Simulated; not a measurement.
# SbO2Br2, r2SCAN: a self-consistent calculation at fixed positions

Program: an electronic-structure code (development build), plane waves with its own PAW datasets. The cell is a known structure type with other elements put in, at an estimated volume. It was generated, and needn't be a real material.

## Input

Lengths are in Å, energies in eV and positions fractional. Keys for the starting density, mixing and convergence are left out.

```yaml
crystal:
  lattice:
    - [0.0, 4.077704, 0.0]
    - [4.077704, 0.0, 0.0]
    - [2.038852, 2.038852, -6.960658]
  atoms:
    - { symbol: Sb, position: [0.0, 0.0, 0.0] }
    - { symbol: O, position: [0.25, 0.75, 0.5] }
    - { symbol: O, position: [0.75, 0.25, 0.5] }
    - { symbol: Br, position: [0.344, 0.344, 0.312] }
    - { symbol: Br, position: [0.656, 0.656, 0.688] }
kpoints:
  mp_grid: { grid: [5, 5, 3], shift: [0.0, 0.0, 0.0] }
magnetization:
  spin_polarized: false
scf:
  occupations: { method: cold, width: 0.2588 }
  lower_state_search: "off"
hamiltonian:
  pseudopotentials: { kind: paw }
  xc: r2scan
basis:
  ecutwfc: 500
```

## Result

- Free energy: -13209.5703 eV per cell, -2641.9141 eV per atom (its zero depends on the PAW datasets)
- Energy extrapolated to zero smearing: -13209.5457 eV per cell
- Valence electrons: 41
- k-points at the start of the run: 24
- Spin: not polarised

Electrons near each atom are the smooth valence density's integral over a sphere (radii in Å: Sb 1.40, O 0.95, Br 1.40). The spheres may overlap, only waves up to 11 Å⁻¹ are summed, and the values aren't ionic charges.

| Atom | Electrons |
|---|---|
| Sb 1 | 12.65 |
| O 2 | 5.30 |
| O 3 | 5.30 |
| Br 4 | 5.72 |
| Br 5 | 5.72 |

Long-wave Fourier components of the smooth valence density, as its integral over the cell times exp(-iG·r), in electrons:

| h k l | d, Å | Re | Im |
|---|---|---|---|
| 0 0 1 | 6.961 | -2.68 | 0.00 |
| 0 1 0 | 3.913 | 6.02 | 0.00 |
| 0 1 1 | 3.913 | 6.02 | 0.00 |
| 1 0 0 | 3.913 | 6.02 | 0.00 |
| 1 0 1 | 3.913 | 6.02 | 0.00 |
| 0 0 2 | 3.480 | 14.3 | 0.00 |
| 0 1 2 | 3.063 | 14.4 | 0.00 |
| 0 1 -1 | 3.063 | 14.4 | 0.00 |
| 1 0 2 | 3.063 | 14.4 | 0.00 |
| 1 0 -1 | 3.063 | 14.4 | 0.00 |
| 1 1 1 | 2.883 | 4.98 | 0.00 |
| 1 -1 0 | 2.883 | 4.99 | 0.00 |
| 1 1 0 | 2.664 | 14.3 | 0.00 |
| 1 1 2 | 2.664 | 14.3 | 0.00 |

This state isn't known to be the ground state.
